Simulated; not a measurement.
# N2F6H6Lu2, RPBE: a self-consistent calculation at fixed positions

Program: an electronic-structure code (development build), plane waves with its own PAW datasets. The cell is a known structure type with other elements put in, then strained and with its atoms displaced. It was generated, and needn't be a real material.

## Input

Lengths are in Å, energies in eV and positions fractional. Keys for the starting density, mixing and convergence are left out.

```yaml
crystal:
  lattice:
    - [-5.693096, -0.019877, -0.004235]
    - [-0.019877, -5.647953, 0.003508]
    - [0.013775, 2.820799, 5.13876]
  atoms:
    - { symbol: "N", position: [0.767868, 0.34441, 0.179127] }
    - { symbol: "N", position: [0.2302, 0.847081, 0.184235] }
    - { symbol: F, position: [0.723568, 0.959318, 0.417306] }
    - { symbol: F, position: [0.277159, 0.455671, 0.413649] }
    - { symbol: F, position: [0.501655, 0.409423, 0.810177] }
    - { symbol: F, position: [0.500721, 0.909577, 0.816143] }
    - { symbol: H, position: [0.720458, 0.546021, 0.269892] }
    - { symbol: H, position: [0.28191, 0.723697, 0.271376] }
    - { symbol: H, position: [0.282913, 0.042937, 0.267475] }
    - { symbol: H, position: [0.718724, 0.221575, 0.264439] }
    - { symbol: Lu, position: [0.750761, 0.146226, 0.803885] }
    - { symbol: Lu, position: [0.253084, 0.655523, 0.811089] }
    - { symbol: H, position: [0.937476, 0.369186, 0.236038] }
    - { symbol: H, position: [0.064979, 0.864975, 0.233014] }
    - { symbol: F, position: [0.99394, 0.385018, 0.77126] }
    - { symbol: F, position: [0.997413, 0.88181, 0.773489] }
kpoints:
  mp_grid: { grid: [3, 4, 4], shift: [0.0, 0.0, 0.0] }
magnetization:
  spin_polarized: false
scf:
  occupations: { method: fermi_dirac, width: 0.1089 }
  lower_state_search: "off"
hamiltonian:
  pseudopotentials: { kind: paw }
  xc: rpbe
basis:
  ecutwfc: 420
```

## Result

- Free energy: -35231.2455 eV per cell, -2201.9528 eV per atom (its zero depends on the PAW datasets)
- Energy extrapolated to zero smearing: -35231.2455 eV per cell
- Valence electrons: 108
- k-points at the start of the run: 26
- Spin: not polarised

Electrons near each atom are the smooth valence density's integral over a sphere (radii in Å: N 1.02, F 0.96, H 0.66, Lu 1.40). The spheres may overlap, only waves up to 11 Å⁻¹ are summed, and the values aren't ionic charges.

| Atom | Electrons |
|---|---|
| N 1 | 5.66 |
| N 2 | 5.70 |
| F 3 | 6.77 |
| F 4 | 6.75 |
| F 5 | 6.85 |
| F 6 | 6.85 |
| H 7 | 0.92 |
| H 8 | 0.83 |
| H 9 | 0.94 |
| H 10 | 0.85 |
| Lu 11 | 24.05 |
| Lu 12 | 23.97 |
| H 13 | 0.98 |
| H 14 | 1.05 |
| F 15 | 6.83 |
| F 16 | 6.85 |

Long-wave Fourier components of the smooth valence density, as its integral over the cell times exp(-iG·r), in electrons:

| h k l | d, Å | Re | Im |
|---|---|---|---|
| 1 0 0 | 5.693 | -0.67 | 0.48 |
| 0 0 1 | 5.141 | 14.2 | 45.6 |
| 0 1 0 | 4.953 | 0.99 | 0.63 |
| 0 1 -1 | 4.947 | 0.44 | 0.16 |
| 1 0 -1 | 3.818 | 0.13 | -0.74 |
| 1 0 1 | 3.812 | -1.69 | -0.61 |
| 1 1 -1 | 3.747 | 36.7 | -27.9 |
| 1 1 0 | 3.747 | 36.3 | 27.8 |
| 1 -1 0 | 3.727 | -35.8 | 28.2 |
| 1 -1 1 | 3.722 | -37.2 | -27.1 |
| 0 1 1 | 2.932 | -0.45 | 1.72 |
| 0 1 -2 | 2.928 | 0.87 | 0.26 |
| 2 0 0 | 2.846 | -30.1 | 1.21 |
| 0 2 -1 | 2.824 | -29.9 | -0.83 |

This state isn't known to be the ground state.
